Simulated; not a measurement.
# SbSr2S6Nd, r2SCAN: a self-consistent calculation at fixed positions

Program: an electronic-structure code (development build), plane waves with its own PAW datasets. The cell is a known structure type with other elements put in, at an estimated volume. It was generated, and needn't be a real material.

## Input

Lengths are in Å, energies in eV and positions fractional. Keys for the starting density, mixing and convergence are left out.

```yaml
crystal:
  lattice:
    - [0.0, 4.808219, 4.808219]
    - [4.808219, 0.0, 4.808219]
    - [4.808219, 4.808219, 0.0]
  atoms:
    - { symbol: Sb, position: [0.0, 0.0, 0.0] }
    - { symbol: Sr, position: [0.25, 0.25, 0.25] }
    - { symbol: Sr, position: [0.75, 0.75, 0.75] }
    - { symbol: S, position: [0.765, 0.235, 0.235] }
    - { symbol: S, position: [0.235, 0.765, 0.235] }
    - { symbol: S, position: [0.235, 0.765, 0.765] }
    - { symbol: S, position: [0.765, 0.235, 0.765] }
    - { symbol: S, position: [0.235, 0.235, 0.765] }
    - { symbol: S, position: [0.765, 0.765, 0.235] }
    - { symbol: Nd, position: [0.5, 0.5, 0.5] }
kpoints:
  mp_grid: { grid: [3, 3, 3], shift: [0.0, 0.0, 0.0] }
magnetization:
  spin_polarized: false
scf:
  occupations: { method: fermi_dirac, width: 0.0684 }
  lower_state_search: standard
hamiltonian:
  pseudopotentials: { kind: paw }
  xc: r2scan
basis:
  ecutwfc: 500
```

## Result

- Free energy: -26398.3813 eV per cell, -2639.8381 eV per atom (its zero depends on the PAW datasets)
- Energy extrapolated to zero smearing: -26398.2968 eV per cell
- Valence electrons: 85
- k-points at the start of the run: 4
- Spin: not polarised

Electrons near each atom are the smooth valence density's integral over a sphere (radii in Å: Sb 1.40, Sr 1.40, S 1.32, Nd 1.40). The spheres may overlap, only waves up to 11 Å⁻¹ are summed, and the values aren't ionic charges.

| Atom | Electrons |
|---|---|
| Sb 1 | 14.02 |
| Sr 2 | 7.90 |
| Sr 3 | 7.90 |
| S 4 | 5.63 |
| S 5 | 5.63 |
| S 6 | 5.63 |
| S 7 | 5.63 |
| S 8 | 5.63 |
| S 9 | 5.63 |
| Nd 10 | 11.87 |

Long-wave Fourier components of the smooth valence density, as its integral over the cell times exp(-iG·r), in electrons:

| h k l | d, Å | Re | Im |
|---|---|---|---|
| 0 0 1 | 5.552 | 4.22 | 0.00 |
| 0 1 0 | 5.552 | 4.22 | 0.00 |
| 1 0 0 | 5.552 | 4.22 | 0.00 |
| 1 1 1 | 5.552 | 4.22 | 0.00 |
| 0 1 1 | 4.808 | 17.0 | 0.00 |
| 1 0 1 | 4.808 | 17.0 | 0.00 |
| 1 1 0 | 4.808 | 17.0 | 0.00 |
| 0 1 -1 | 3.400 | 21.2 | 0.00 |
| 1 0 -1 | 3.400 | 21.2 | 0.00 |
| 1 1 2 | 3.400 | 21.2 | 0.00 |
| 1 2 1 | 3.400 | 21.2 | 0.00 |
| 1 -1 0 | 3.400 | 21.2 | 0.00 |
| 2 1 1 | 3.400 | 21.2 | 0.00 |
| 0 1 2 | 2.900 | 1.86 | 0.00 |

This state isn't known to be the ground state.
